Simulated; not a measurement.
# S8Al4Li4, PBE: a self-consistent calculation at fixed positions

Program: an electronic-structure code (development build), plane waves with its own PAW datasets. The cell is a known structure type with other elements put in, then strained and with its atoms displaced. It was generated, and needn't be a real material.

## Input

Lengths are in Å, energies in eV and positions fractional. Keys for the starting density, mixing and convergence are left out.

```yaml
crystal:
  lattice:
    - [6.561118, 0.002686, -0.00847]
    - [0.003254, 7.939196, -0.004227]
    - [-0.008098, -0.003336, 6.271145]
  atoms:
    - { symbol: S, position: [0.080193, 0.125289, 0.623012] }
    - { symbol: S, position: [0.931509, 0.897244, 0.145041] }
    - { symbol: S, position: [0.44986, 0.608572, 0.17758] }
    - { symbol: S, position: [0.570291, 0.3704, 0.635203] }
    - { symbol: S, position: [0.401285, 0.15158, 0.101688] }
    - { symbol: S, position: [0.602444, 0.866382, 0.625878] }
    - { symbol: S, position: [0.109125, 0.645156, 0.604957] }
    - { symbol: S, position: [0.902772, 0.358473, 0.13514] }
    - { symbol: Al, position: [0.059865, 0.132936, 0.998266] }
    - { symbol: Al, position: [0.9373, 0.896578, 0.50208] }
    - { symbol: Al, position: [0.4126, 0.635494, 0.483792] }
    - { symbol: Al, position: [0.572659, 0.377112, 0.006229] }
    - { symbol: Li, position: [0.104052, 0.624387, 0.011425] }
    - { symbol: Li, position: [0.919296, 0.370609, 0.490236] }
    - { symbol: Li, position: [0.422556, 0.107171, 0.488911] }
    - { symbol: Li, position: [0.587187, 0.901018, 0.002563] }
kpoints:
  mp_grid: { grid: [3, 3, 3], shift: [0.0, 0.5, 0.0] }
magnetization:
  spin_polarized: false
scf:
  occupations: { method: gaussian, width: 0.0173 }
  lower_state_search: "off"
hamiltonian:
  pseudopotentials: { kind: paw }
  xc: pbe
basis:
  ecutwfc: 420
```

## Result

- Free energy: -10204.3471 eV per cell, -637.7717 eV per atom (its zero depends on the PAW datasets)
- Energy extrapolated to zero smearing: -10204.3471 eV per cell
- Valence electrons: 72
- k-points at the start of the run: 14
- Spin: not polarised

Electrons near each atom are the smooth valence density's integral over a sphere (radii in Å: S 1.32, Al 1.40, Li 1.40). The spheres may overlap, only waves up to 11 Å⁻¹ are summed, and the values aren't ionic charges.

| Atom | Electrons |
|---|---|
| S 1 | 5.49 |
| S 2 | 5.49 |
| S 3 | 5.64 |
| S 4 | 5.37 |
| S 5 | 5.50 |
| S 6 | 5.42 |
| S 7 | 5.48 |
| S 8 | 5.49 |
| Al 9 | 2.36 |
| Al 10 | 2.42 |
| Al 11 | 2.80 |
| Al 12 | 2.41 |
| Li 13 | 2.62 |
| Li 14 | 2.96 |
| Li 15 | 2.87 |
| Li 16 | 2.80 |

Long-wave Fourier components of the smooth valence density, as the integral over the cell of the density times exp(-iG·r), in electrons:

| h k l | d, Å | Re | Im |
|---|---|---|---|
| 0 1 0 | 7.939 | 0.98 | -1.81 |
| 1 0 0 | 6.561 | -0.53 | -0.21 |
| 0 0 1 | 6.271 | -1.91 | -2.06 |
| 1 1 0 | 5.060 | 1.67 | 0.50 |
| 1 -1 0 | 5.056 | 0.74 | 0.75 |
| 0 1 -1 | 4.924 | 0.52 | -2.59 |
| 0 1 1 | 4.918 | 0.52 | 0.33 |
| 1 0 -1 | 4.539 | -0.69 | 1.39 |
| 1 0 1 | 4.528 | -0.05 | 0.16 |
| 0 2 0 | 3.970 | -0.73 | 0.04 |
| 1 1 -1 | 3.943 | -0.07 | 2.92 |
| 1 -1 -1 | 3.938 | -0.10 | 0.70 |
| 1 -1 1 | 3.933 | 1.26 | -0.96 |
| 1 1 1 | 3.933 | -1.84 | 0.13 |

This state isn't known to be the ground state.
